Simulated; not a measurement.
# Re4C8, BLYP: a self-consistent calculation at fixed positions

Program: an electronic-structure code (development build), plane waves with its own PAW datasets. The cell is a known structure type with other elements put in, at an estimated volume. It was generated, and needn't be a real material.

## Input

Lengths are in Å, energies in eV and positions fractional. Keys for the starting density, mixing and convergence are left out.

```yaml
crystal:
  lattice:
    - [3.55909512, 0.0, 0.0]
    - [0.0, 6.28982245, 0.0]
    - [-1.77870332, 0.0, 4.5201311]
  atoms:
    - { symbol: Re, position: [0.3549, 0.34041, 0.19965] }
    - { symbol: Re, position: [0.6451, 0.84041, 0.30035] }
    - { symbol: Re, position: [0.6451, 0.65959, 0.80035] }
    - { symbol: Re, position: [0.3549, 0.15959, 0.69965] }
    - { symbol: C, position: [0.194, 0.038, 0.0311] }
    - { symbol: C, position: [0.806, 0.538, 0.4689] }
    - { symbol: C, position: [0.806, 0.962, 0.9689] }
    - { symbol: C, position: [0.194, 0.462, 0.5311] }
    - { symbol: C, position: [0.259, 0.6381, 0.024] }
    - { symbol: C, position: [0.741, 0.1381, 0.476] }
    - { symbol: C, position: [0.741, 0.3619, 0.976] }
    - { symbol: C, position: [0.259, 0.8619, 0.524] }
kpoints:
  mp_grid: { grid: [5, 3, 4], shift: [0.5, 0.5, 0.5] }
magnetization:
  spin_polarized: false
scf:
  occupations: { method: fermi_dirac }
  lower_state_search: "off"
hamiltonian:
  pseudopotentials: { kind: paw }
  xc: blyp
basis:
  ecutwfc: 420
```

## Result

- Free energy: -45566.8211 eV per cell, -3797.2351 eV per atom (its zero depends on the PAW datasets)
- Energy extrapolated to zero smearing: -45566.7298 eV per cell
- Valence electrons: 92
- k-points at the start of the run: 20
- Spin: not polarised

Electrons near each atom are the smooth valence density's integral over a sphere (radii in Å: Re 1.40, C 1.06). The spheres may overlap, only waves up to 11 Å⁻¹ are summed, and the values aren't ionic charges.

| Atom | Electrons |
|---|---|
| Re 1 | 14.87 |
| Re 2 | 14.87 |
| Re 3 | 14.87 |
| Re 4 | 14.87 |
| C 5 | 4.51 |
| C 6 | 4.51 |
| C 7 | 4.51 |
| C 8 | 4.51 |
| C 9 | 4.23 |
| C 10 | 4.23 |
| C 11 | 4.23 |
| C 12 | 4.23 |

Long-wave Fourier components of the smooth valence density, as its integral over the cell times exp(-iG·r), in electrons:

| h k l | d, Å | Re | Im |
|---|---|---|---|
| 0 1 1 | 3.671 | -3.09 | 0.00 |
| 0 1 -1 | 3.671 | -3.09 | 0.00 |
| 1 0 0 | 3.312 | -19.2 | 0.00 |
| 0 2 0 | 3.145 | -7.47 | 0.00 |
| 1 1 0 | 2.930 | -16.3 | 0.00 |
| 1 -1 0 | 2.930 | 16.3 | 0.00 |
| 1 1 -1 | 2.930 | -5.64 | 0.00 |
| 1 -1 -1 | 2.930 | -5.64 | 0.00 |
| 0 2 1 | 2.582 | 21.9 | 0.00 |
| 0 2 -1 | 2.582 | -21.9 | 0.00 |
| 1 0 -2 | 2.300 | 28.6 | 0.00 |
| 1 2 0 | 2.280 | 8.11 | 0.00 |
| 1 -2 0 | 2.280 | 8.11 | 0.00 |
| 1 2 -1 | 2.280 | 8.12 | 0.00 |

This state isn't known to be the ground state.
